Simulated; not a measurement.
# Li2Mn4O8, r2SCAN: a self-consistent calculation at fixed positions

Program: an electronic-structure code (development build), plane waves with its own PAW datasets. The cell matches entry 4001896 of the Crystallography Open Database, at 1.031 times its volume per atom.

## Input

Lengths are in Å, energies in eV and positions fractional. Keys for the starting density, mixing and convergence are left out.

```yaml
crystal:
  lattice:
    - [0.0, 4.1661428, 4.1661428]
    - [4.1661428, 0.0, 4.1661428]
    - [4.1661428, 4.1661428, 0.0]
  atoms:
    - { symbol: Li, position: [0.125, 0.125, 0.125] }
    - { symbol: Li, position: [0.875, 0.875, 0.875] }
    - { symbol: Mn, position: [0.5, 0.5, 0.5] }
    - { symbol: Mn, position: [0.0, 0.5, 0.5] }
    - { symbol: Mn, position: [0.5, 0.5, 0.0] }
    - { symbol: Mn, position: [0.5, 0.0, 0.5] }
    - { symbol: O, position: [0.2632, 0.2632, 0.2632] }
    - { symbol: O, position: [0.2896, 0.7368, 0.7368] }
    - { symbol: O, position: [0.2632, 0.2632, 0.7104] }
    - { symbol: O, position: [0.7368, 0.2896, 0.7368] }
    - { symbol: O, position: [0.7104, 0.2632, 0.2632] }
    - { symbol: O, position: [0.7368, 0.7368, 0.7368] }
    - { symbol: O, position: [0.2632, 0.7104, 0.2632] }
    - { symbol: O, position: [0.7368, 0.7368, 0.2896] }
kpoints:
  mp_grid: { grid: [4, 4, 4], shift: [0.0, 0.0, 0.0] }
magnetization:
  spin_polarized: false
scf:
  occupations: { method: fermi_dirac }
  lower_state_search: "off"
hamiltonian:
  pseudopotentials: { kind: paw }
  xc: r2scan
basis:
  ecutwfc: 500
```

## Result

- Free energy: -20575.9112 eV per cell, -1469.7079 eV per atom (its zero depends on the PAW datasets)
- Energy extrapolated to zero smearing: -20575.4829 eV per cell
- Valence electrons: 114
- k-points at the start of the run: 8
- Spin: not polarised

Electrons near each atom are the smooth valence density's integral over a sphere (radii in Å: Li 1.40, Mn 1.40, O 0.95). The spheres may overlap, only waves up to 11 Å⁻¹ are summed, and the values aren't ionic charges.

| Atom | Electrons |
|---|---|
| Li 1 | 3.35 |
| Li 2 | 3.35 |
| Mn 3 | 15.24 |
| Mn 4 | 15.24 |
| Mn 5 | 15.24 |
| Mn 6 | 15.24 |
| O 7 | 5.69 |
| O 8 | 5.69 |
| O 9 | 5.69 |
| O 10 | 5.69 |
| O 11 | 5.69 |
| O 12 | 5.69 |
| O 13 | 5.69 |
| O 14 | 5.69 |

Long-wave Fourier components of the smooth valence density, as its integral over the cell times exp(-iG·r), in electrons:

| h k l | d, Å | Re | Im |
|---|---|---|---|
| 0 0 1 | 4.811 | -27.2 | 0.00 |
| 0 1 0 | 4.811 | -27.2 | 0.00 |
| 1 0 0 | 4.811 | -27.2 | 0.00 |
| 1 1 1 | 4.811 | 27.2 | 0.00 |
| 0 1 -1 | 2.946 | 4.68 | 0.00 |
| 1 0 -1 | 2.946 | 4.68 | 0.00 |
| 1 1 2 | 2.946 | -4.68 | 0.00 |
| 1 -1 0 | 2.946 | 4.68 | 0.00 |
| 1 2 1 | 2.946 | -4.68 | 0.00 |
| 2 1 1 | 2.946 | -4.68 | 0.00 |
| 0 1 2 | 2.512 | -19.3 | 0.00 |
| 0 2 1 | 2.512 | -19.3 | 0.00 |
| 1 0 2 | 2.512 | -19.3 | 0.00 |
| 1 1 -1 | 2.512 | 19.3 | 0.00 |

This state isn't known to be the ground state.
